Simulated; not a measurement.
# Ga2Nb6, PBE: a self-consistent calculation at fixed positions

Program: an electronic-structure code (development build), plane waves with its own PAW datasets. The cell is a known structure type with other elements put in, then strained and with its atoms displaced. It was generated, and needn't be a real material.

## Input

Lengths are in Å, energies in eV and positions fractional. Keys for the starting density, mixing and convergence are left out.

```yaml
crystal:
  lattice:
    - [5.008771, 0.167605, -0.101962]
    - [0.167605, 5.247688, 0.100771]
    - [-0.101962, 0.100771, 5.125347]
  atoms:
    - { symbol: Ga, position: [0.985837, 4.3e-05, 0.008331] }
    - { symbol: Ga, position: [0.495417, 0.508341, 0.496682] }
    - { symbol: Nb, position: [0.245961, 0.981066, 0.493594] }
    - { symbol: Nb, position: [0.506165, 0.757124, 0.006872] }
    - { symbol: Nb, position: [0.749787, 0.979817, 0.488023] }
    - { symbol: Nb, position: [0.493243, 0.229678, 0.998206] }
    - { symbol: Nb, position: [0.994165, 0.500126, 0.740588] }
    - { symbol: Nb, position: [0.009577, 0.501193, 0.251433] }
kpoints:
  mp_grid: { grid: [4, 4, 4], shift: [0.5, 0.5, 0.5] }
magnetization:
  spin_polarized: false
scf:
  occupations: { method: fermi_dirac }
  lower_state_search: "off"
hamiltonian:
  pseudopotentials: { kind: paw }
  xc: pbe
basis:
  ecutwfc: 420
```

## Result

- Free energy: -34880.7091 eV per cell, -4360.0886 eV per atom (its zero depends on the PAW datasets)
- Energy extrapolated to zero smearing: -34880.5532 eV per cell
- Valence electrons: 104
- k-points at the start of the run: 32
- Spin: not polarised

Electrons near each atom are the smooth valence density's integral over a sphere (radii in Å: Ga 1.40, Nb 1.40). The spheres may overlap, only waves up to 11 Å⁻¹ are summed, and the values aren't ionic charges.

| Atom | Electrons |
|---|---|
| Ga 1 | 12.44 |
| Ga 2 | 12.42 |
| Nb 3 | 11.65 |
| Nb 4 | 11.56 |
| Nb 5 | 11.65 |
| Nb 6 | 11.53 |
| Nb 7 | 11.55 |
| Nb 8 | 11.57 |

Long-wave Fourier components of the smooth valence density, as its integral over the cell times exp(-iG·r), in electrons:

| h k l | d, Å | Re | Im |
|---|---|---|---|
| 0 1 0 | 5.236 | 1.66 | 3.32 |
| 0 0 1 | 5.119 | -0.69 | -2.37 |
| 1 0 0 | 4.998 | 0.20 | 0.40 |
| 1 1 0 | 3.742 | 1.39 | 0.86 |
| 0 1 1 | 3.737 | 6.27 | -3.86 |
| 1 0 -1 | 3.654 | 3.21 | 1.22 |
| 0 1 -1 | 3.588 | 5.11 | -1.24 |
| 1 0 1 | 3.503 | 2.54 | 1.07 |
| 1 -1 0 | 3.501 | 3.22 | 1.81 |
| 1 1 -1 | 3.024 | -2.07 | 1.59 |
| 1 1 1 | 3.017 | -0.81 | 0.33 |
| 1 -1 -1 | 2.969 | -1.68 | 0.85 |
| 1 -1 1 | 2.816 | 0.83 | -0.54 |
| 0 2 0 | 2.618 | 28.2 | 0.90 |

This state isn't known to be the ground state.
